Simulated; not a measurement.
# Ca2Te2, PBE: a self-consistent calculation at fixed positions

Program: an electronic-structure code (development build), plane waves with its own PAW datasets. The cell is strained, with displaced atoms. It was generated, and needn't be a real material.

## Input

Lengths are in Å, energies in eV and positions fractional. Keys for the starting density, mixing and convergence are left out.

```yaml
crystal:
  lattice:
    - [-3.237785, 0.006413, 3.243715]
    - [3.229003, 0.001475, 3.234933]
    - [-0.004939, 6.503708, 0.007888]
  atoms:
    - { symbol: Ca, position: [0.013622, 0.975698, 0.973695] }
    - { symbol: Ca, position: [0.480138, 0.568928, 0.526848] }
    - { symbol: Te, position: [0.055782, 0.002621, 0.503495] }
    - { symbol: Te, position: [0.523178, 0.42766, 0.058146] }
kpoints:
  mp_grid: { grid: [4, 4, 3], shift: [0.0, 0.0, 0.5] }
magnetization:
  spin_polarized: false
scf:
  occupations: { method: fermi_dirac }
  lower_state_search: "off"
hamiltonian:
  pseudopotentials: { kind: paw }
  xc: pbe
basis:
  ecutwfc: 420
```

## Result

- Free energy: -17599.6159 eV per cell, -4399.9040 eV per atom (its zero depends on the PAW datasets)
- Energy extrapolated to zero smearing: -17599.6159 eV per cell
- Valence electrons: 52
- k-points at the start of the run: 26
- Spin: not polarised

Electrons near each atom are the smooth valence density's integral over a sphere (radii in Å: Ca 1.40, Te 1.40). The spheres may overlap, only waves up to 11 Å⁻¹ are summed, and the values aren't ionic charges.

| Atom | Electrons |
|---|---|
| Ca 1 | 8.36 |
| Ca 2 | 8.42 |
| Te 3 | 14.25 |
| Te 4 | 14.20 |

Long-wave Fourier components of the smooth valence density, as the integral over the cell of the density times exp(-iG·r), in electrons:

| h k l | d, Å | Re | Im |
|---|---|---|---|
| 0 0 1 | 6.504 | -0.93 | -1.95 |
| 1 0 0 | 4.583 | -0.61 | -4.06 |
| 0 1 0 | 4.571 | 1.86 | -1.52 |
| 1 0 1 | 3.751 | -7.16 | 9.88 |
| 1 0 -1 | 3.741 | -8.97 | 1.46 |
| 0 1 1 | 3.741 | -10.8 | -2.25 |
| 0 1 -1 | 3.738 | -6.01 | -10.1 |
| 0 0 2 | 3.252 | 28.9 | -7.23 |
| 1 1 0 | 3.239 | 30.5 | -1.96 |
| 1 -1 0 | 3.233 | 28.5 | -7.24 |
| 1 1 1 | 2.902 | 1.08 | 6.72 |
| 1 -1 1 | 2.897 | -2.92 | -6.71 |
| 1 1 -1 | 2.897 | -1.47 | 8.95 |
| 1 -1 -1 | 2.894 | 1.11 | -5.06 |

This state isn't known to be the ground state.
